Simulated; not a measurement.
# I2Ca, a composed functional: a self-consistent calculation at fixed positions

Program: an electronic-structure code (development build), plane waves with its own PAW datasets. The cell is a crystal's, with a point defect. It was generated, and needn't be a real material.

## Input

Lengths are in Å, energies in eV and positions fractional. Keys for the starting density, mixing and convergence are left out.

```yaml
crystal:
  lattice:
    - [2.18644, 3.959226, 0.177355]
    - [-2.203641, 3.969157, 0.053819]
    - [0.191923, 0.207352, 7.131604]
  atoms:
    - { symbol: I, position: [0.015154, 0.984472, 0.014895] }
    - { symbol: Ca, position: [0.321465, 0.360869, 0.274202] }
    - { symbol: I, position: [0.675751, 0.604219, 0.746712] }
kpoints:
  mp_grid: { grid: [5, 5, 3], shift: [0.5, 0.5, 0.0] }
magnetization:
  spin_polarized: false
scf:
  occupations: { method: fermi_dirac }
  lower_state_search: "off"
hamiltonian:
  pseudopotentials: { kind: paw }
  xc:
    exchange: { pbe: { weight: 1.0, kappa: 0.725, mu: 0.2248 } }
    correlation: pbe
basis:
  ecutwfc: 420
```

## Result

- Free energy: -16850.5471 eV per cell, -5616.8490 eV per atom (its zero depends on the PAW datasets)
- Energy extrapolated to zero smearing: -16850.5468 eV per cell
- Valence electrons: 44
- k-points at the start of the run: 38
- Spin: not polarised

Electrons near each atom are the smooth valence density's integral over a sphere (radii in Å: I 1.40, Ca 1.40). The spheres may overlap, only waves up to 11 Å⁻¹ are summed, and the values aren't ionic charges.

| Atom | Electrons |
|---|---|
| I 1 | 15.13 |
| Ca 2 | 8.29 |
| I 3 | 15.12 |

Long-wave Fourier components of the smooth valence density, as its integral over the cell times exp(-iG·r), in electrons:

| h k l | d, Å | Re | Im |
|---|---|---|---|
| 0 0 1 | 7.114 | 13.6 | 5.56 |
| 1 1 0 | 3.959 | 7.27 | -5.97 |
| 0 1 0 | 3.847 | -1.80 | 3.53 |
| 1 0 0 | 3.825 | 3.76 | 3.80 |
| 0 0 2 | 3.557 | -6.32 | -1.20 |
| 1 1 1 | 3.549 | 28.9 | -1.32 |
| 1 0 1 | 3.482 | -4.05 | -4.10 |
| 0 1 -1 | 3.413 | 23.2 | 7.78 |
| 1 1 -1 | 3.377 | -4.95 | 0.28 |
| 0 1 1 | 3.356 | 0.50 | -4.46 |
| 1 0 -1 | 3.267 | 26.3 | 3.00 |
| 1 1 2 | 2.726 | 11.1 | 2.12 |
| 1 0 2 | 2.710 | 16.8 | -6.86 |
| 0 1 -2 | 2.638 | 17.3 | 1.55 |

This state isn't known to be the ground state.
